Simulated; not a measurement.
# Cl4N4Ti4, r2SCAN: a self-consistent calculation at fixed positions

Program: an electronic-structure code (development build), plane waves with its own PAW datasets. The cell is strained, with displaced atoms. It was generated, and needn't be a real material.

## Input

Lengths are in Å, energies in eV and positions fractional. Keys for the starting density, mixing and convergence are left out.

```yaml
crystal:
  lattice:
    - [3.92037, 3.24185, 0.181211]
    - [-3.945966, 3.27278, -0.066918]
    - [0.245891, 0.136867, 7.622405]
  atoms:
    - { symbol: Cl, position: [0.987632, 0.011209, 0.322641] }
    - { symbol: Cl, position: [0.519689, 0.509446, 0.338016] }
    - { symbol: Cl, position: [0.491906, 0.988041, 0.644978] }
    - { symbol: Cl, position: [0.999189, 0.501358, 0.668134] }
    - { symbol: "N", position: [0.973274, 0.994039, 0.967179] }
    - { symbol: "N", position: [0.51254, 0.467894, 0.937307] }
    - { symbol: "N", position: [0.485819, 0.002495, 0.047287] }
    - { symbol: "N", position: [0.031187, 0.51225, 0.041384] }
    - { symbol: Ti, position: [0.265215, 0.261284, 0.092936] }
    - { symbol: Ti, position: [0.743018, 0.755026, 0.110559] }
    - { symbol: Ti, position: [0.77457, 0.252379, 0.909882] }
    - { symbol: Ti, position: [0.251184, 0.746914, 0.899746] }
kpoints:
  mp_grid: { grid: [4, 4, 3], shift: [0.5, 0.0, 0.5] }
magnetization:
  spin_polarized: false
scf:
  occupations: { method: fermi_dirac }
  lower_state_search: "off"
hamiltonian:
  pseudopotentials: { kind: paw }
  xc: r2scan
basis:
  ecutwfc: 500
```

## Result

- Free energy: -15911.0749 eV per cell, -1325.9229 eV per atom (its zero depends on the PAW datasets)
- Energy extrapolated to zero smearing: -15911.0748 eV per cell
- Valence electrons: 96
- k-points at the start of the run: 24
- Spin: not polarised

Electrons near each atom are the smooth valence density's integral over a sphere (radii in Å: Cl 1.28, N 1.02, Ti 1.40). The spheres may overlap, only waves up to 11 Å⁻¹ are summed, and the values aren't ionic charges.

| Atom | Electrons |
|---|---|
| Cl 1 | 6.31 |
| Cl 2 | 6.29 |
| Cl 3 | 6.22 |
| Cl 4 | 6.28 |
| N 5 | 5.13 |
| N 6 | 5.07 |
| N 7 | 5.09 |
| N 8 | 5.16 |
| Ti 9 | 11.90 |
| Ti 10 | 11.63 |
| Ti 11 | 11.90 |
| Ti 12 | 11.69 |

Long-wave Fourier components of the smooth valence density, as its integral over the cell times exp(-iG·r), in electrons:

| h k l | d, Å | Re | Im |
|---|---|---|---|
| 0 0 1 | 7.607 | 40.2 | -1.02 |
| 0 1 0 | 5.036 | -0.56 | -0.03 |
| 1 0 0 | 4.989 | -0.06 | 0.60 |
| 1 0 1 | 4.309 | 3.08 | 0.08 |
| 0 1 -1 | 4.225 | -0.80 | 0.00 |
| 0 1 1 | 4.174 | -0.19 | -3.06 |
| 1 0 -1 | 4.048 | -0.47 | -1.71 |
| 1 -1 0 | 3.927 | -0.16 | 1.67 |
| 0 0 2 | 3.804 | 16.1 | -0.92 |
| 1 -1 1 | 3.584 | 0.26 | -28.1 |
| 1 -1 -1 | 3.402 | -0.10 | 28.4 |
| 1 1 0 | 3.256 | -0.03 | 0.74 |
| 1 0 2 | 3.129 | -1.55 | -0.04 |
| 0 1 -2 | 3.055 | -0.17 | -0.58 |

This state isn't known to be the ground state.
